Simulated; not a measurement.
# Al2H5, PBE: a self-consistent calculation at fixed positions

Program: an electronic-structure code (development build), plane waves with its own PAW datasets. The cell is a crystal's, with a point defect. It was generated, and needn't be a real material.

## Input

Lengths are in Å, energies in eV and positions fractional. Keys for the starting density, mixing and convergence are left out.

```yaml
crystal:
  lattice:
    - [2.200731, 3.7782, -0.061978]
    - [-2.289868, 3.829663, 0.009689]
    - [-0.033769, -2.562695, 3.973451]
  atoms:
    - { symbol: Al, position: [0.004385, 0.003189, 0.999195] }
    - { symbol: Al, position: [0.502127, 0.5093, 0.505615] }
    - { symbol: H, position: [0.895158, 0.618004, 0.765768] }
    - { symbol: H, position: [0.24728, 0.878217, 0.744259] }
    - { symbol: H, position: [0.610982, 0.243621, 0.751506] }
    - { symbol: H, position: [0.764132, 0.115498, 0.263874] }
    - { symbol: H, position: [0.38971, 0.735344, 0.243551] }
kpoints:
  mp_grid: { grid: [5, 5, 5], shift: [0.5, 0.5, 0.0] }
magnetization:
  spin_polarized: false
scf:
  occupations: { method: fermi_dirac }
  lower_state_search: "off"
hamiltonian:
  pseudopotentials: { kind: paw }
  xc: pbe
basis:
  ecutwfc: 420
```

## Result

- Free energy: -1153.2818 eV per cell, -164.7545 eV per atom (its zero depends on the PAW datasets)
- Energy extrapolated to zero smearing: -1153.2634 eV per cell
- Valence electrons: 11
- k-points at the start of the run: 63
- Spin: not polarised

Electrons near each atom are the smooth valence density's integral over a sphere (radii in Å: Al 1.40, H 0.66). The spheres may overlap, only waves up to 11 Å⁻¹ are summed, and the values aren't ionic charges.

| Atom | Electrons |
|---|---|
| Al 1 | 2.32 |
| Al 2 | 2.30 |
| H 3 | 0.74 |
| H 4 | 0.73 |
| H 5 | 0.71 |
| H 6 | 0.70 |
| H 7 | 0.73 |

Long-wave Fourier components of the smooth valence density, as its integral over the cell times exp(-iG·r), in electrons:

| h k l | d, Å | Re | Im |
|---|---|---|---|
| 0 0 1 | 3.954 | 0.02 | 0.86 |
| 0 1 0 | 3.733 | 0.57 | 0.60 |
| 1 1 -1 | 3.636 | 0.04 | 0.86 |
| 1 0 0 | 3.605 | -0.53 | 0.48 |
| 1 0 -1 | 3.267 | 1.23 | -0.59 |
| 0 1 -1 | 3.231 | 1.13 | 0.56 |
| 1 1 0 | 3.181 | 2.52 | 0.04 |
| 0 1 1 | 2.386 | -0.05 | -0.33 |
| 1 1 -2 | 2.355 | -0.90 | 0.02 |
| 1 0 1 | 2.306 | 0.07 | 0.47 |
| 1 -1 0 | 2.244 | -1.57 | -0.51 |
| 1 2 -1 | 2.230 | -1.22 | -0.56 |
| 2 1 -1 | 2.186 | -1.34 | 0.49 |
| 1 0 -2 | 2.048 | 0.54 | -0.42 |

This state isn't known to be the ground state.
